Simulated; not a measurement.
# C8Pt4Rb8Li2Bi2F12, a composed functional: a self-consistent calculation at fixed positions

Program: an electronic-structure code (development build), plane waves with its own PAW datasets. The cell is a stack of two films. It was generated, and needn't be a real material.

## Input

Lengths are in Å, energies in eV and positions fractional. Keys for the starting density, mixing and convergence are left out.

```yaml
crystal:
  lattice:
    - [5.440031, 0.037798, 0.078238]
    - [-2.578658, -4.51695, 0.003223]
    - [0.43061, -0.259241, 29.123898]
  atoms:
    - { symbol: C, position: [0.944881, 0.927669, 0.042302] }
    - { symbol: C, position: [0.931503, 0.913231, 0.212391] }
    - { symbol: C, position: [0.944626, 0.94676, 0.387951] }
    - { symbol: C, position: [0.949228, 0.917939, 0.561739] }
    - { symbol: C, position: [0.952016, 0.923238, 0.085303] }
    - { symbol: C, position: [0.935543, 0.921883, 0.254399] }
    - { symbol: C, position: [0.942037, 0.913365, 0.42706] }
    - { symbol: C, position: [0.944119, 0.915396, 0.604356] }
    - { symbol: Pt, position: [0.956738, 0.920245, 0.148316] }
    - { symbol: Pt, position: [0.951115, 0.924013, 0.320754] }
    - { symbol: Pt, position: [0.951659, 0.930513, 0.491772] }
    - { symbol: Pt, position: [0.950748, 0.937421, 0.667539] }
    - { symbol: Rb, position: [0.612147, 0.260815, 0.023744] }
    - { symbol: Rb, position: [0.606485, 0.2664, 0.195807] }
    - { symbol: Rb, position: [0.605484, 0.26147, 0.371901] }
    - { symbol: Rb, position: [0.610638, 0.264039, 0.543693] }
    - { symbol: Rb, position: [0.261888, 0.576227, 0.099792] }
    - { symbol: Rb, position: [0.276732, 0.588468, 0.273327] }
    - { symbol: Rb, position: [0.274823, 0.578864, 0.447845] }
    - { symbol: Rb, position: [0.278421, 0.59076, 0.61752] }
    - { symbol: Li, position: [0.31917, 0.089586, 0.818059] }
    - { symbol: Li, position: [0.044987, 0.45183, 0.963769] }
    - { symbol: Bi, position: [0.971324, 0.416584, 0.745266] }
    - { symbol: Bi, position: [0.663316, 0.7599, 0.892491] }
    - { symbol: F, position: [0.072451, 0.363177, 0.803773] }
    - { symbol: F, position: [0.8007, 0.713512, 0.949852] }
    - { symbol: F, position: [0.193589, 0.834525, 0.751889] }
    - { symbol: F, position: [0.916694, 0.207027, 0.894293] }
    - { symbol: F, position: [0.235583, 0.366444, 0.721146] }
    - { symbol: F, position: [0.954866, 0.716856, 0.863387] }
    - { symbol: F, position: [0.554761, 0.830186, 0.834167] }
    - { symbol: F, position: [0.272003, 0.1934, 0.976528] }
    - { symbol: F, position: [0.698571, 0.986587, 0.741182] }
    - { symbol: F, position: [0.442054, 0.37812, 0.886022] }
    - { symbol: F, position: [0.66796, 0.453515, 0.772874] }
    - { symbol: F, position: [0.394925, 0.823648, 0.916517] }
kpoints:
  mp_grid: { grid: [4, 4, 1], shift: [0.5, 0.5, 0.0] }
magnetization:
  spin_polarized: false
scf:
  occupations: { method: fermi_dirac, width: 0.0202 }
  lower_state_search: "off"
hamiltonian:
  pseudopotentials: { kind: paw }
  xc: { exchange: r2scan, correlation: pbe }
basis:
  ecutwfc: 500
```

## Result

- Free energy: -113312.8342 eV per cell, -3147.5787 eV per atom (its zero depends on the PAW datasets)
- Energy extrapolated to zero smearing: -113312.8177 eV per cell
- Valence electrons: 296
- k-points at the start of the run: 8
- Spin: not polarised

Electrons near each atom are the smooth valence density's integral over a sphere (radii in Å: C 1.06, Pt 1.40, Rb 1.40, Li 1.40, Bi 1.40, F 0.96). The spheres may overlap, only waves up to 11 Å⁻¹ are summed, and the values aren't ionic charges.

| Atom | Electrons |
|---|---|
| C 1 | 4.12 |
| C 2 | 4.60 |
| C 3 | 4.69 |
| C 4 | 4.39 |
| C 5 | 4.58 |
| C 6 | 4.51 |
| C 7 | 4.77 |
| C 8 | 4.53 |
| Pt 9 | 17.67 |
| Pt 10 | 17.40 |
| Pt 11 | 17.39 |
| Pt 12 | 17.12 |
| Rb 13 | 7.58 |
| Rb 14 | 7.50 |
| Rb 15 | 7.49 |
| Rb 16 | 7.49 |
| Rb 17 | 7.50 |
| Rb 18 | 7.50 |
| Rb 19 | 7.50 |
| Rb 20 | 7.49 |
| Li 21 | 2.35 |
| Li 22 | 2.34 |
| Bi 23 | 14.30 |
| Bi 24 | 14.60 |
| F 25 | 6.84 |
| F 26 | 6.81 |
| F 27 | 6.82 |
| F 28 | 6.76 |
| F 29 | 6.96 |
| F 30 | 6.82 |
| F 31 | 6.82 |
| F 32 | 6.72 |
| F 33 | 6.76 |
| F 34 | 6.94 |
| F 35 | 6.80 |
| F 36 | 6.90 |

Long-wave Fourier components of the smooth valence density, as its integral over the cell times exp(-iG·r), in electrons:

| h k l | d, Å | Re | Im |
|---|---|---|---|
| 0 0 1 | 29.111 | 14.4 | 36.9 |
| 0 0 2 | 14.556 | -21.4 | 22.7 |
| 0 0 3 | 9.704 | -14.0 | -2.47 |
| 0 0 4 | 7.278 | -2.62 | 14.4 |
| 0 0 5 | 5.822 | -34.9 | 21.7 |
| 0 0 6 | 4.852 | -3.29 | 0.54 |
| 1 0 0 | 4.704 | 63.1 | 23.3 |
| 1 0 1 | 4.669 | -23.0 | -3.45 |
| 1 0 -1 | 4.619 | -23.5 | 8.96 |
| 1 -1 0 | 4.604 | 65.1 | 4.75 |
| 1 -1 1 | 4.558 | -26.4 | -17.0 |
| 1 -1 -1 | 4.537 | 12.4 | 19.1 |
| 1 0 2 | 4.521 | -27.2 | -20.3 |
| 0 1 0 | 4.498 | 40.4 | 30.3 |

This state isn't known to be the ground state.
